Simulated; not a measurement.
# Au2Ge4La2, r2SCAN: a self-consistent calculation at fixed positions

Program: an electronic-structure code (development build), plane waves with its own PAW datasets. The cell is a known structure type with other elements put in, at an estimated volume. It was generated, and needn't be a real material.

## Input

Lengths are in Å, energies in eV and positions fractional. Keys for the starting density, mixing and convergence are left out.

```yaml
crystal:
  lattice:
    - [4.115839, 0.0, 0.0]
    - [0.0, 4.115839, 0.0]
    - [0.0, 0.0, 9.679087]
  atoms:
    - { symbol: Au, position: [0.75, 0.25, 0.0] }
    - { symbol: Au, position: [0.25, 0.75, 0.0] }
    - { symbol: Ge, position: [0.25, 0.25, 0.1694] }
    - { symbol: Ge, position: [0.75, 0.75, 0.8306] }
    - { symbol: La, position: [0.25, 0.25, 0.75315] }
    - { symbol: La, position: [0.75, 0.75, 0.24685] }
    - { symbol: Ge, position: [0.75, 0.25, 0.5] }
    - { symbol: Ge, position: [0.25, 0.75, 0.5] }
kpoints:
  mp_grid: { grid: [5, 5, 2], shift: [0.5, 0.5, 0.5] }
magnetization:
  spin_polarized: false
scf:
  occupations: { method: fermi_dirac }
  lower_state_search: "off"
hamiltonian:
  pseudopotentials: { kind: paw }
  xc: r2scan
basis:
  ecutwfc: 500
```

## Result

- Free energy: -56071.0042 eV per cell, -7008.8755 eV per atom (its zero depends on the PAW datasets)
- Energy extrapolated to zero smearing: -56070.9254 eV per cell
- Valence electrons: 116
- k-points at the start of the run: 6
- Spin: not polarised

Electrons near each atom are the smooth valence density's integral over a sphere (radii in Å: Au 1.40, Ge 1.40, La 1.40). The spheres may overlap, only waves up to 11 Å⁻¹ are summed, and the values aren't ionic charges.

| Atom | Electrons |
|---|---|
| Au 1 | 18.16 |
| Au 2 | 18.16 |
| Ge 3 | 13.17 |
| Ge 4 | 13.17 |
| La 5 | 8.35 |
| La 6 | 8.35 |
| Ge 7 | 12.74 |
| Ge 8 | 12.74 |

Long-wave Fourier components of the smooth valence density, as its integral over the cell times exp(-iG·r), in electrons:

| h k l | d, Å | Re | Im |
|---|---|---|---|
| 0 0 1 | 9.679 | 22.6 | 0.00 |
| 0 0 2 | 4.840 | 28.0 | 0.00 |
| 0 1 1 | 3.788 | -7.88 | 0.00 |
| 0 1 -1 | 3.788 | 7.88 | 0.00 |
| 1 0 1 | 3.788 | -7.88 | 0.00 |
| 1 0 -1 | 3.788 | 7.88 | 0.00 |
| 0 0 3 | 3.226 | -15.9 | 0.00 |
| 0 1 2 | 3.135 | -16.4 | 0.00 |
| 0 1 -2 | 3.135 | 16.4 | 0.00 |
| 1 0 2 | 3.135 | -16.4 | 0.00 |
| 1 0 -2 | 3.135 | 16.4 | 0.00 |
| 1 1 0 | 2.910 | 15.4 | 0.00 |
| 1 -1 0 | 2.910 | -15.4 | 0.00 |
| 1 1 1 | 2.787 | -5.69 | 0.00 |

This state isn't known to be the ground state.
